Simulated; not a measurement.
# RuF3, PBE +U: a self-consistent calculation at fixed positions

Program: an electronic-structure code (development build), plane waves with its own PAW datasets. The cell is a known structure type with other elements put in, at an estimated volume. It was generated, and needn't be a real material.

## Input

Lengths are in Å, energies in eV and positions fractional. Keys for the starting density, mixing and convergence are left out.

```yaml
crystal:
  lattice:
    - [3.98727302, 0.0, 0.0]
    - [0.0, 3.98727302, 0.0]
    - [0.0, 0.0, 3.98727302]
  atoms:
    - { symbol: Ru, position: [0.0, 0.0, 0.0], spin: 5.0 }
    - { symbol: F, position: [0.5, 0.0, 0.0] }
    - { symbol: F, position: [0.0, 0.5, 0.0] }
    - { symbol: F, position: [0.0, 0.0, 0.5] }
kpoints:
  mp_grid: { grid: [5, 5, 5], shift: [0.5, 0.5, 0.5] }
magnetization:
  spin_polarized: true
scf:
  occupations: { method: fermi_dirac }
hamiltonian:
  pseudopotentials: { kind: paw }
  xc: pbe
  hubbard:
    projectors: all-electron-ortho-atomic
    sites: [{ species: Ru, l: d, u_eff: 3.93 }]
basis:
  ecutwfc: 420
```

## Result

- Free energy: -8299.0092 eV per cell, -2074.7523 eV per atom (its zero depends on the PAW datasets)
- Energy extrapolated to zero smearing: -8299.0090 eV per cell
- Valence electrons: 37
- k-points at the start of the run: 63 (the crystal's symmetry wasn't imposed)
- Spin: collinear
- Total spin moment of the cell: about 1.0 μB

Electrons near each atom are the smooth valence density's integral over a sphere (radii in Å: Ru 1.40, F 0.96). The spheres may overlap, only waves up to 11 Å⁻¹ are summed, and the values aren't ionic charges. The spin moments are the program's own, from other spheres that don't overlap.

| Atom | Electrons | Spin moment, μB |
|---|---|---|
| Ru 1 | 15.22 | 0.65 |
| F 2 | 6.75 | 0.03 |
| F 3 | 6.75 | 0.03 |
| F 4 | 6.75 | 0.03 |

Eigenvalues of the Hubbard occupation matrices (spin up; spin down):

- Ru 1 4d: 0.26 0.26 0.99 0.99 0.99; 0.15 0.24 0.24 0.99 0.99

Long-wave Fourier components of the smooth valence density, as its integral over the cell times exp(-iG·r), in electrons:

| h k l | d, Å | Re | Im |
|---|---|---|---|
| 0 0 1 | 3.987 | 17.5 | 0.00 |
| 0 1 0 | 3.987 | 17.5 | 0.00 |
| 1 0 0 | 3.987 | 17.5 | 0.00 |
| 0 1 1 | 2.819 | 3.69 | 0.00 |
| 0 1 -1 | 2.819 | 3.56 | 0.00 |
| 1 0 1 | 2.819 | 3.69 | 0.00 |
| 1 0 -1 | 2.819 | 3.56 | 0.00 |
| 1 1 0 | 2.819 | 3.69 | 0.00 |
| 1 -1 0 | 2.819 | 3.56 | 0.00 |
| 1 1 1 | 2.302 | -6.42 | 0.00 |
| 1 1 -1 | 2.302 | -6.49 | 0.00 |
| 1 -1 1 | 2.302 | -6.49 | 0.00 |
| 1 -1 -1 | 2.302 | -6.49 | 0.00 |
| 0 0 2 | 1.994 | 17.7 | 0.00 |

This state isn't known to be the ground state.
